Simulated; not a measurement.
# Cd4Tl2Ag2, a composed functional: a self-consistent calculation at fixed positions

Program: an electronic-structure code (development build), plane waves with its own PAW datasets. The cell is a known structure type with other elements put in, then strained and with its atoms displaced. It was generated, and needn't be a real material.

## Input

Lengths are in Å, energies in eV and positions fractional. Keys for the starting density, mixing and convergence are left out.

```yaml
crystal:
  lattice:
    - [-3.750223, 3.76307, 3.381085]
    - [3.92727, -3.767314, 3.578468]
    - [3.701415, 3.718505, -3.385704]
  atoms:
    - { symbol: Cd, position: [0.692884, 0.149889, 0.886288] }
    - { symbol: Cd, position: [0.134977, 0.334051, 0.484844] }
    - { symbol: Cd, position: [0.292752, 0.815774, 0.118849] }
    - { symbol: Cd, position: [0.813871, 0.669251, 0.480077] }
    - { symbol: Tl, position: [0.249506, 0.260876, 0.018495] }
    - { symbol: Tl, position: [0.773297, 0.795098, 0.983877] }
    - { symbol: Ag, position: [0.227831, 0.77145, 0.48678] }
    - { symbol: Ag, position: [0.707027, 0.242433, 0.457251] }
kpoints:
  mp_grid: { grid: [2, 2, 2], shift: [0, 0, 0] }
magnetization:
  spin_polarized: false
scf:
  occupations: { method: fermi_dirac }
hamiltonian:
  pseudopotentials: { kind: paw }
  xc:
    exchange: pbe
    correlation: pbe
    exx: [{ coeff: 0.356, omega: 0.628 }, { coeff: 0.119 }]
basis:
  ecutwfc: 420
```

## Result

The hybrid ran on the mesh above. Its free energy and density were then corrected to a 4×4×4 mesh, by adding the change that a PBE run showed between the two meshes.

- Free energy: -71118.5987 eV per cell, -8889.8248 eV per atom (its zero depends on the PAW datasets)
- Valence electrons: 144
- k-points at the start of the run: 8
- Spin: not polarised

Electrons near each atom are the smooth valence density's integral over a sphere (radii in Å: Cd 1.40, Tl 1.40, Ag 1.40). The spheres may overlap, only waves up to 11 Å⁻¹ are summed, and the values aren't ionic charges.

| Atom | Electrons |
|---|---|
| Cd 1 | 18.72 |
| Cd 2 | 18.78 |
| Cd 3 | 18.78 |
| Cd 4 | 18.86 |
| Tl 5 | 11.26 |
| Tl 6 | 11.29 |
| Ag 7 | 18.26 |
| Ag 8 | 18.23 |

Long-wave Fourier components of the smooth valence density, as its integral over the cell times exp(-iG·r), in electrons:

| h k l | d, Å | Re | Im |
|---|---|---|---|
| 1 -1 0 | 5.373 | -29.2 | -1.05 |
| 0 0 1 | 5.305 | -20.4 | -10.1 |
| 0 1 0 | 5.271 | 5.17 | 1.51 |
| 0 1 -1 | 5.095 | 13.7 | -3.61 |
| 1 0 0 | 5.091 | 6.90 | 1.91 |
| 1 0 -1 | 5.011 | -2.03 | -0.34 |
| 1 -1 -1 | 3.810 | 13.7 | 3.98 |
| 1 -1 1 | 3.741 | 2.43 | 11.5 |
| 1 1 -1 | 3.476 | 15.5 | 10.1 |
| 1 -2 0 | 3.121 | -46.3 | -2.12 |
| 0 1 1 | 3.093 | 35.1 | 3.15 |
| 1 -2 1 | 3.064 | 30.1 | 9.07 |
| 1 0 1 | 3.037 | -33.8 | -2.92 |
| 2 -1 -1 | 3.010 | -38.6 | -5.40 |

This state isn't known to be the ground state.
